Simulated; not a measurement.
# YHg, r2SCAN: a self-consistent calculation at fixed positions

Program: an electronic-structure code (development build), plane waves with its own PAW datasets. The cell matches entry 1523310 of the Crystallography Open Database, at 1.014 times its volume per atom.

## Input

Lengths are in Å, energies in eV and positions fractional. Keys for the starting density, mixing and convergence are left out.

```yaml
crystal:
  lattice:
    - [3.6994626, 0.0, 0.0]
    - [0.0, 3.6994626, 0.0]
    - [0.0, 0.0, 3.6994626]
  atoms:
    - { symbol: "Y", position: [0.5, 0.5, 0.5] }
    - { symbol: Hg, position: [0.0, 0.0, 0.0] }
kpoints:
  mp_grid: { grid: [5, 5, 5], shift: [0.5, 0.5, 0.5] }
magnetization:
  spin_polarized: false
scf:
  occupations: { method: fermi_dirac }
  lower_state_search: "off"
hamiltonian:
  pseudopotentials: { kind: paw }
  xc: r2scan
basis:
  ecutwfc: 500
```

## Result

- Free energy: -17688.7986 eV per cell, -8844.3993 eV per atom (its zero depends on the PAW datasets)
- Energy extrapolated to zero smearing: -17688.7769 eV per cell
- Valence electrons: 31
- k-points at the start of the run: 10
- Spin: not polarised

Electrons near each atom are the smooth valence density's integral over a sphere (radii in Å: Y 1.40, Hg 1.40). The spheres may overlap, only waves up to 11 Å⁻¹ are summed, and the values aren't ionic charges.

| Atom | Electrons |
|---|---|
| Y 1 | 8.75 |
| Hg 2 | 18.73 |

Long-wave Fourier components of the smooth valence density, as its integral over the cell times exp(-iG·r), in electrons:

| h k l | d, Å | Re | Im |
|---|---|---|---|
| 0 0 1 | 3.700 | 8.18 | 0.00 |
| 0 1 0 | 3.700 | 8.18 | 0.00 |
| 1 0 0 | 3.700 | 8.18 | 0.00 |
| 0 1 1 | 2.616 | 15.3 | 0.00 |
| 0 1 -1 | 2.616 | 15.3 | 0.00 |
| 1 0 1 | 2.616 | 15.3 | 0.00 |
| 1 0 -1 | 2.616 | 15.3 | 0.00 |
| 1 1 0 | 2.616 | 15.3 | 0.00 |
| 1 -1 0 | 2.616 | 15.3 | 0.00 |
| 1 1 1 | 2.136 | 5.14 | 0.00 |
| 1 1 -1 | 2.136 | 5.14 | 0.00 |
| 1 -1 1 | 2.136 | 5.14 | 0.00 |
| 1 -1 -1 | 2.136 | 5.14 | 0.00 |
| 0 0 2 | 1.850 | 9.14 | 0.00 |

This state isn't known to be the ground state.
